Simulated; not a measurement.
# Sr2GaTaO6, PBEsol: a self-consistent calculation at fixed positions

Program: an electronic-structure code (development build), plane waves with its own PAW datasets. The cell is strained, with displaced atoms. It was generated, and needn't be a real material.

## Input

Lengths are in Å, energies in eV and positions fractional. Keys for the starting density, mixing and convergence are left out.

```yaml
crystal:
  lattice:
    - [-0.114219, 5.514001, -0.136775]
    - [5.496684, -0.114219, -0.062006]
    - [2.735134, 2.796729, -4.123667]
  atoms:
    - { symbol: Sr, position: [0.743888, 0.245515, 0.501535] }
    - { symbol: Sr, position: [0.242227, 0.747055, 0.503892] }
    - { symbol: Ga, position: [0.00758, 0.002635, 0.990919] }
    - { symbol: Ta, position: [0.503902, 0.502319, 0.998754] }
    - { symbol: O, position: [0.24476, 0.250037, 0.506632] }
    - { symbol: O, position: [0.752691, 0.753647, 0.498936] }
    - { symbol: O, position: [0.221049, 0.26817, 0.002262] }
    - { symbol: O, position: [0.264164, 0.767995, 0.003376] }
    - { symbol: O, position: [0.766215, 0.731406, 0.000975] }
    - { symbol: O, position: [0.728167, 0.222433, 0.010335] }
kpoints:
  mp_grid: { grid: [4, 4, 5], shift: [0.0, 0.0, 0.0] }
magnetization:
  spin_polarized: false
scf:
  occupations: { method: tetrahedron }
  lower_state_search: "off"
hamiltonian:
  pseudopotentials: { kind: paw }
  xc: pbesol
basis:
  ecutwfc: 420
```

## Result

- Free energy: -23912.0708 eV per cell, -2391.2071 eV per atom (its zero depends on the PAW datasets)
- Valence electrons: 82
- k-points at the start of the run: 42
- Spin: not polarised

Electrons near each atom are the smooth valence density's integral over a sphere (radii in Å: Sr 1.40, Ga 1.40, Ta 1.40, O 0.95). The spheres may overlap, only waves up to 11 Å⁻¹ are summed, and the values aren't ionic charges.

| Atom | Electrons |
|---|---|
| Sr 1 | 8.06 |
| Sr 2 | 8.05 |
| Ga 3 | 13.20 |
| Ta 4 | 12.03 |
| O 5 | 5.73 |
| O 6 | 5.72 |
| O 7 | 5.77 |
| O 8 | 5.74 |
| O 9 | 5.80 |
| O 10 | 5.73 |

Long-wave Fourier components of the smooth valence density, as its integral over the cell times exp(-iG·r), in electrons:

| h k l | d, Å | Re | Im |
|---|---|---|---|
| 1 0 1 | 4.651 | 1.99 | 0.30 |
| 0 1 1 | 4.586 | 1.48 | 0.46 |
| 0 1 0 | 4.486 | 2.04 | -0.02 |
| 1 0 0 | 4.441 | 2.21 | -0.27 |
| 0 0 1 | 4.020 | 16.6 | 0.49 |
| 1 -1 0 | 3.973 | 16.2 | 0.01 |
| 1 1 1 | 3.808 | 16.2 | -1.35 |
| 1 -1 1 | 2.852 | 14.5 | 0.91 |
| 1 1 2 | 2.837 | 14.4 | 0.46 |
| 1 -1 -1 | 2.800 | 14.1 | -0.80 |
| 2 0 1 | 2.753 | 14.7 | -0.63 |
| 0 2 1 | 2.746 | 14.6 | -0.10 |
| 1 1 0 | 2.697 | 13.5 | -0.12 |
| 1 0 2 | 2.458 | 3.31 | 0.63 |

This state isn't known to be the ground state.
